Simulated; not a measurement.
# Cd2I2Li4S8, r2SCAN: a self-consistent calculation at fixed positions

Program: an electronic-structure code (development build), plane waves with its own PAW datasets. The cell is a known structure type with other elements put in, at an estimated volume. It was generated, and needn't be a real material.

## Input

Lengths are in Å, energies in eV and positions fractional. Keys for the starting density, mixing and convergence are left out.

```yaml
crystal:
  lattice:
    - [8.189121, 0.0, 0.0]
    - [0.0, 7.249701, 0.0]
    - [0.0, 0.0, 6.74062]
  atoms:
    - { symbol: Cd, position: [0.0, 0.85255, 0.37172] }
    - { symbol: Cd, position: [0.5, 0.14745, 0.87172] }
    - { symbol: I, position: [0.5, 0.82613, 0.37507] }
    - { symbol: I, position: [0.0, 0.17387, 0.87507] }
    - { symbol: Li, position: [0.7546, 0.6689, 0.877] }
    - { symbol: Li, position: [0.7454, 0.3311, 0.377] }
    - { symbol: Li, position: [0.2454, 0.6689, 0.877] }
    - { symbol: Li, position: [0.2546, 0.3311, 0.377] }
    - { symbol: S, position: [0.0, 0.86589, 0.77174] }
    - { symbol: S, position: [0.5, 0.13411, 0.27174] }
    - { symbol: S, position: [0.72929, 0.66872, 0.25376] }
    - { symbol: S, position: [0.77071, 0.33128, 0.75376] }
    - { symbol: S, position: [0.27071, 0.66872, 0.25376] }
    - { symbol: S, position: [0.22929, 0.33128, 0.75376] }
    - { symbol: S, position: [0.5, 0.80719, 0.72108] }
    - { symbol: S, position: [0.0, 0.19281, 0.22108] }
kpoints:
  mp_grid: { grid: [3, 3, 3], shift: [0.5, 0.5, 0.5] }
magnetization:
  spin_polarized: false
scf:
  occupations: { method: fermi_dirac }
  lower_state_search: "off"
hamiltonian:
  pseudopotentials: { kind: paw }
  xc: r2scan
basis:
  ecutwfc: 500
```

## Result

- Free energy: -39660.4614 eV per cell, -2478.7788 eV per atom (its zero depends on the PAW datasets)
- Energy extrapolated to zero smearing: -39660.3250 eV per cell
- Valence electrons: 134
- k-points at the start of the run: 8
- Spin: not polarised

Electrons near each atom are the smooth valence density's integral over a sphere (radii in Å: Cd 1.40, I 1.40, Li 1.40, S 1.32). The spheres may overlap, only waves up to 11 Å⁻¹ are summed, and the values aren't ionic charges.

| Atom | Electrons |
|---|---|
| Cd 1 | 18.58 |
| Cd 2 | 18.58 |
| I 3 | 15.28 |
| I 4 | 15.28 |
| Li 5 | 2.59 |
| Li 6 | 2.59 |
| Li 7 | 2.59 |
| Li 8 | 2.59 |
| S 9 | 5.40 |
| S 10 | 5.40 |
| S 11 | 5.38 |
| S 12 | 5.38 |
| S 13 | 5.38 |
| S 14 | 5.38 |
| S 15 | 5.41 |
| S 16 | 5.41 |

Long-wave Fourier components of the smooth valence density, as its integral over the cell times exp(-iG·r), in electrons:

| h k l | d, Å | Re | Im |
|---|---|---|---|
| 0 1 0 | 7.250 | 31.3 | 0.00 |
| 1 1 0 | 5.428 | 0.00 | -0.63 |
| 1 -1 0 | 5.428 | 0.00 | 0.63 |
| 1 0 1 | 5.204 | -1.24 | -2.77 |
| 1 0 -1 | 5.204 | -1.24 | 2.77 |
| 0 1 1 | 4.936 | 31.4 | -30.8 |
| 0 1 -1 | 4.936 | -31.4 | -30.8 |
| 1 1 1 | 4.228 | -3.99 | -4.34 |
| 1 1 -1 | 4.228 | -3.99 | 4.34 |
| 1 -1 1 | 4.228 | -3.99 | -4.34 |
| 1 -1 -1 | 4.228 | -3.99 | 4.34 |
| 2 0 0 | 4.095 | 48.1 | 0.00 |
| 0 2 0 | 3.625 | -39.0 | 0.00 |
| 2 1 0 | 3.565 | 45.4 | 0.00 |

This state isn't known to be the ground state.
